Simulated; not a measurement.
# Ce5N5Cu2H2, PBE: a self-consistent calculation at fixed positions

Program: an electronic-structure code (development build), plane waves with its own PAW datasets. The cell is a stack of two films. It was generated, and needn't be a real material.

## Input

Lengths are in Å, energies in eV and positions fractional. Keys for the starting density, mixing and convergence are left out.

```yaml
crystal:
  lattice:
    - [3.19704, -0.01386, 0.016391]
    - [1.586517, 2.75562, 0.009186]
    - [0.111725, 0.007799, 21.887339]
  atoms:
    - { symbol: Ce, position: [0.74443, 0.887683, 0.118992] }
    - { symbol: Ce, position: [0.076666, 0.246973, 0.27834] }
    - { symbol: Ce, position: [0.411218, 0.565799, 0.438943] }
    - { symbol: Ce, position: [0.719818, 0.908137, 0.598676] }
    - { symbol: Ce, position: [0.074863, 0.231575, 0.761952] }
    - { symbol: "N", position: [0.071548, 0.2162, 0.039179] }
    - { symbol: "N", position: [0.403566, 0.570221, 0.199567] }
    - { symbol: "N", position: [0.74454, 0.8996, 0.360412] }
    - { symbol: "N", position: [0.08403, 0.221701, 0.520817] }
    - { symbol: "N", position: [0.409152, 0.563496, 0.681103] }
    - { symbol: Cu, position: [0.737597, 0.68862, 0.949172] }
    - { symbol: Cu, position: [0.097474, 0.01533, 0.867985] }
    - { symbol: H, position: [0.742739, 0.684347, 0.84925] }
    - { symbol: H, position: [0.070044, 0.032745, 0.933652] }
kpoints:
  mp_grid: { grid: [6, 6, 1], shift: [0.0, 0.0, 0.0] }
magnetization:
  spin_polarized: false
scf:
  occupations: { method: fermi_dirac }
  lower_state_search: "off"
hamiltonian:
  pseudopotentials: { kind: paw }
  xc: pbe
basis:
  ecutwfc: 420
```

## Result

- Free energy: -48084.3638 eV per cell, -3434.5974 eV per atom (its zero depends on the PAW datasets)
- Energy extrapolated to zero smearing: -48084.1107 eV per cell
- Valence electrons: 125
- k-points at the start of the run: 20
- Spin: not polarised

Electrons near each atom are the smooth valence density's integral over a sphere (radii in Å: Ce 1.40, N 1.02, Cu 1.40, H 0.66). The spheres may overlap, only waves up to 11 Å⁻¹ are summed, and the values aren't ionic charges.

| Atom | Electrons |
|---|---|
| Ce 1 | 9.53 |
| Ce 2 | 9.54 |
| Ce 3 | 9.53 |
| Ce 4 | 9.54 |
| Ce 5 | 9.71 |
| N 6 | 4.51 |
| N 7 | 4.76 |
| N 8 | 4.75 |
| N 9 | 4.75 |
| N 10 | 4.71 |
| Cu 11 | 18.41 |
| Cu 12 | 19.11 |
| H 13 | 0.65 |
| H 14 | 0.77 |

Long-wave Fourier components of the smooth valence density, as its integral over the cell times exp(-iG·r), in electrons:

| h k l | d, Å | Re | Im |
|---|---|---|---|
| 0 0 1 | 21.887 | 15.3 | 11.1 |
| 0 0 2 | 10.943 | 5.75 | 17.5 |
| 0 0 3 | 7.295 | -5.10 | 16.1 |
| 0 0 4 | 5.472 | -10.2 | 8.77 |
| 0 0 5 | 4.377 | -8.76 | 2.53 |
| 0 0 6 | 3.648 | -10.3 | 5.46 |
| 0 0 7 | 3.127 | 5.83 | 1.30 |
| 1 0 0 | 2.777 | 13.8 | 5.04 |
| 0 1 0 | 2.763 | 10.1 | 8.79 |
| 1 0 1 | 2.758 | 13.7 | 17.2 |
| 1 1 0 | 2.757 | -3.98 | -19.3 |
| 1 0 -1 | 2.752 | 7.79 | -0.93 |
| 0 1 1 | 2.741 | 5.19 | 17.7 |
| 0 1 -1 | 2.740 | 7.49 | 1.30 |

This state isn't known to be the ground state.
